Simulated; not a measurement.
# Cs2F12Bi2, PBE: a self-consistent calculation at fixed positions

Program: an electronic-structure code (development build), plane waves with its own PAW datasets. The cell is strained, with displaced atoms. It was generated, and needn't be a real material.

## Input

Lengths are in Å, energies in eV and positions fractional. Keys for the starting density, mixing and convergence are left out.

```yaml
crystal:
  lattice:
    - [7.809756, 4.3316, 5.393191]
    - [-4.00505, 2.351919, 2.686123]
    - [0.111098, -4.536081, 2.706593]
  atoms:
    - { symbol: Cs, position: [0.257019, 0.499593, 0.496588] }
    - { symbol: Cs, position: [0.750468, 0.482524, 0.496059] }
    - { symbol: F, position: [0.360585, 0.794806, 0.104959] }
    - { symbol: F, position: [0.848024, 0.789642, 0.067899] }
    - { symbol: F, position: [0.041765, 0.723558, 0.803265] }
    - { symbol: F, position: [0.541536, 0.709025, 0.775124] }
    - { symbol: F, position: [0.393174, 0.085695, 0.725635] }
    - { symbol: F, position: [0.885587, 0.101238, 0.693405] }
    - { symbol: F, position: [0.140534, 0.178276, 0.87383] }
    - { symbol: F, position: [0.633307, 0.209712, 0.907032] }
    - { symbol: F, position: [0.438769, 0.277376, 0.218894] }
    - { symbol: F, position: [0.945997, 0.291552, 0.226967] }
    - { symbol: F, position: [0.108858, 0.893761, 0.293332] }
    - { symbol: F, position: [0.599941, 0.892204, 0.274166] }
    - { symbol: Bi, position: [0.010908, 0.988705, 0.018622] }
    - { symbol: Bi, position: [0.511256, 0.005645, 0.007937] }
kpoints:
  mp_grid: { grid: [2, 4, 4], shift: [0.5, 0.5, 0.5] }
magnetization:
  spin_polarized: false
scf:
  occupations: { method: fermi_dirac }
  lower_state_search: "off"
hamiltonian:
  pseudopotentials: { kind: paw }
  xc: pbe
basis:
  ecutwfc: 420
```

## Result

- Free energy: -45832.9441 eV per cell, -2864.5590 eV per atom (its zero depends on the PAW datasets)
- Energy extrapolated to zero smearing: -45832.9441 eV per cell
- Valence electrons: 132
- k-points at the start of the run: 16
- Spin: not polarised

Electrons near each atom are the smooth valence density's integral over a sphere (radii in Å: Cs 1.40, F 0.96, Bi 1.40). The spheres may overlap, only waves up to 11 Å⁻¹ are summed, and the values aren't ionic charges.

| Atom | Electrons |
|---|---|
| Cs 1 | 6.70 |
| Cs 2 | 6.70 |
| F 3 | 6.73 |
| F 4 | 6.72 |
| F 5 | 6.86 |
| F 6 | 6.74 |
| F 7 | 6.72 |
| F 8 | 6.63 |
| F 9 | 6.77 |
| F 10 | 6.88 |
| F 11 | 6.73 |
| F 12 | 6.67 |
| F 13 | 6.76 |
| F 14 | 6.80 |
| Bi 15 | 14.01 |
| Bi 16 | 14.30 |

Long-wave Fourier components of the smooth valence density, as the integral over the cell of the density times exp(-iG·r), in electrons:

| h k l | d, Å | Re | Im |
|---|---|---|---|
| 1 0 0 | 10.315 | -1.36 | -0.18 |
| 0 1 0 | 5.271 | 34.2 | 1.02 |
| 0 0 1 | 5.212 | 31.0 | -0.94 |
| 2 0 0 | 5.157 | 31.9 | -0.23 |
| 1 -1 0 | 4.962 | -0.69 | -2.40 |
| 1 0 -1 | 4.837 | -0.62 | 0.23 |
| 1 0 1 | 4.486 | -1.66 | 0.89 |
| 1 1 0 | 4.465 | 0.93 | -0.71 |
| 0 1 -1 | 4.010 | 25.1 | 2.87 |
| 2 -1 0 | 3.952 | 21.5 | -5.31 |
| 2 0 -1 | 3.850 | 22.4 | -2.13 |
| 1 -1 1 | 3.772 | 1.03 | -2.19 |
| 1 1 -1 | 3.704 | -2.49 | 2.69 |
| 2 0 1 | 3.506 | 28.4 | -3.34 |

This state isn't known to be the ground state.
